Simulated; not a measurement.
# Pt4Bi8, PBE: a self-consistent calculation at fixed positions

Program: an electronic-structure code (development build), plane waves with its own PAW datasets. The cell is strained, with displaced atoms. It was generated, and needn't be a real material.

## Input

Lengths are in Å, energies in eV and positions fractional. Keys for the starting density, mixing and convergence are left out.

```yaml
crystal:
  lattice:
    - [6.553624, -0.043929, 0.046406]
    - [-0.043929, 6.494761, 0.094298]
    - [0.046406, 0.094298, 6.404566]
  atoms:
    - { symbol: Pt, position: [0.027915, 0.996909, 0.008421] }
    - { symbol: Pt, position: [0.4795, 0.975662, 0.4839] }
    - { symbol: Pt, position: [0.516829, 0.523601, 0.935176] }
    - { symbol: Pt, position: [0.003267, 0.492802, 0.48883] }
    - { symbol: Bi, position: [0.349768, 0.325068, 0.331709] }
    - { symbol: Bi, position: [0.155197, 0.649952, 0.870527] }
    - { symbol: Bi, position: [0.877793, 0.113647, 0.619955] }
    - { symbol: Bi, position: [0.647887, 0.899517, 0.090605] }
    - { symbol: Bi, position: [0.640543, 0.628458, 0.63921] }
    - { symbol: Bi, position: [0.906739, 0.416631, 0.087946] }
    - { symbol: Bi, position: [0.132957, 0.884888, 0.361511] }
    - { symbol: Bi, position: [0.349436, 0.095887, 0.858183] }
kpoints:
  mp_grid: { grid: [3, 3, 3], shift: [0.5, 0.5, 0.0] }
magnetization:
  spin_polarized: false
scf:
  occupations: { method: cold, width: 0.0565 }
  lower_state_search: "off"
hamiltonian:
  pseudopotentials: { kind: paw }
  xc: pbe
basis:
  ecutwfc: 420
```

## Result

- Free energy: -149258.3087 eV per cell, -12438.1924 eV per atom (its zero depends on the PAW datasets)
- Energy extrapolated to zero smearing: -149258.3082 eV per cell
- Valence electrons: 192
- k-points at the start of the run: 14
- Spin: not polarised

Electrons near each atom are the smooth valence density's integral over a sphere (radii in Å: Pt 1.40, Bi 1.40). The spheres may overlap, only waves up to 11 Å⁻¹ are summed, and the values aren't ionic charges.

| Atom | Electrons |
|---|---|
| Pt 1 | 17.56 |
| Pt 2 | 17.32 |
| Pt 3 | 17.61 |
| Pt 4 | 17.15 |
| Bi 5 | 12.95 |
| Bi 6 | 13.21 |
| Bi 7 | 12.99 |
| Bi 8 | 13.04 |
| Bi 9 | 13.46 |
| Bi 10 | 13.05 |
| Bi 11 | 13.23 |
| Bi 12 | 13.19 |

Long-wave Fourier components of the smooth valence density, as its integral over the cell times exp(-iG·r), in electrons:

| h k l | d, Å | Re | Im |
|---|---|---|---|
| 1 0 0 | 6.553 | 4.80 | -8.22 |
| 0 1 0 | 6.492 | 6.79 | 6.57 |
| 0 0 1 | 6.402 | 5.09 | 6.00 |
| 1 -1 0 | 4.644 | 0.35 | -3.80 |
| 0 1 1 | 4.627 | -7.76 | -2.41 |
| 1 0 1 | 4.613 | -4.81 | -7.38 |
| 1 1 0 | 4.580 | -6.50 | -11.9 |
| 1 0 -1 | 4.546 | 5.56 | 8.07 |
| 0 1 -1 | 4.493 | 3.84 | 10.2 |
| 1 1 1 | 3.781 | 31.6 | 11.7 |
| 1 -1 -1 | 3.778 | 26.5 | -5.11 |
| 1 -1 1 | 3.740 | 20.8 | 3.17 |
| 1 1 -1 | 3.672 | 16.7 | -10.7 |
| 2 0 0 | 3.276 | 35.8 | -4.37 |

This state isn't known to be the ground state.
